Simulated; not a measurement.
# Sm2Ni2Al8, PBE: a self-consistent calculation at fixed positions

Program: an electronic-structure code (development build), plane waves with its own PAW datasets. The cell matches entry 8100093 of the Crystallography Open Database, at 0.973 times its volume per atom.

## Input

Lengths are in Å, energies in eV and positions fractional. Keys for the starting density, mixing and convergence are left out.

```yaml
crystal:
  lattice:
    - [4.057692, 0.0, 0.0]
    - [2.028846, -7.720396, 0.0]
    - [0.0, 0.0, -6.550098]
  atoms:
    - { symbol: Sm, position: [0.38404, 0.23192, 0.75] }
    - { symbol: Sm, position: [0.61596, 0.76808, 0.25] }
    - { symbol: Ni, position: [0.72547, 0.54906, 0.75] }
    - { symbol: Ni, position: [0.27453, 0.45094, 0.25] }
    - { symbol: Al, position: [0.19004, 0.61992, 0.9473] }
    - { symbol: Al, position: [0.80996, 0.38008, 0.4473] }
    - { symbol: Al, position: [0.80996, 0.38008, 0.0527] }
    - { symbol: Al, position: [0.19004, 0.61992, 0.5527] }
    - { symbol: Al, position: [0.578, 0.844, 0.75] }
    - { symbol: Al, position: [0.422, 0.156, 0.25] }
    - { symbol: Al, position: [0.0, 0.0, 0.0] }
    - { symbol: Al, position: [0.0, 0.0, 0.5] }
kpoints:
  mp_grid: { grid: [5, 3, 3], shift: [0.5, 0.0, 0.5] }
magnetization:
  spin_polarized: false
scf:
  occupations: { method: fermi_dirac, width: 0.0458 }
  lower_state_search: "off"
hamiltonian:
  pseudopotentials: { kind: paw }
  xc: pbe
basis:
  ecutwfc: 420
```

## Result

- Free energy: -32465.5770 eV per cell, -2705.4648 eV per atom (its zero depends on the PAW datasets)
- Energy extrapolated to zero smearing: -32465.3692 eV per cell
- Valence electrons: 92
- k-points at the start of the run: 16
- Spin: not polarised

Electrons near each atom are the smooth valence density's integral over a sphere (radii in Å: Sm 1.40, Ni 1.38, Al 1.40). The spheres may overlap, only waves up to 11 Å⁻¹ are summed, and the values aren't ionic charges.

| Atom | Electrons |
|---|---|
| Sm 1 | 13.84 |
| Sm 2 | 13.84 |
| Ni 3 | 18.11 |
| Ni 4 | 18.11 |
| Al 5 | 2.38 |
| Al 6 | 2.38 |
| Al 7 | 2.38 |
| Al 8 | 2.38 |
| Al 9 | 2.20 |
| Al 10 | 2.20 |
| Al 11 | 2.04 |
| Al 12 | 2.04 |

Long-wave Fourier components of the smooth valence density, as its integral over the cell times exp(-iG·r), in electrons:

| h k l | d, Å | Re | Im |
|---|---|---|---|
| 0 1 0 | 7.720 | -29.1 | 0.00 |
| 0 1 1 | 4.995 | 10.6 | 0.00 |
| 0 1 -1 | 4.995 | -10.6 | 0.00 |
| 1 0 0 | 3.924 | -18.8 | 0.00 |
| 1 1 0 | 3.924 | -18.8 | 0.00 |
| 0 2 0 | 3.860 | 5.57 | 0.00 |
| 1 0 1 | 3.366 | -15.5 | 0.00 |
| 1 0 -1 | 3.366 | 15.5 | 0.00 |
| 1 1 1 | 3.366 | 15.5 | 0.00 |
| 1 1 -1 | 3.366 | -15.5 | 0.00 |
| 0 2 1 | 3.326 | 20.5 | 0.00 |
| 0 2 -1 | 3.326 | -20.5 | 0.00 |
| 0 0 2 | 3.275 | -45.0 | 0.00 |
| 1 2 0 | 3.187 | 21.7 | 0.00 |

This state isn't known to be the ground state.
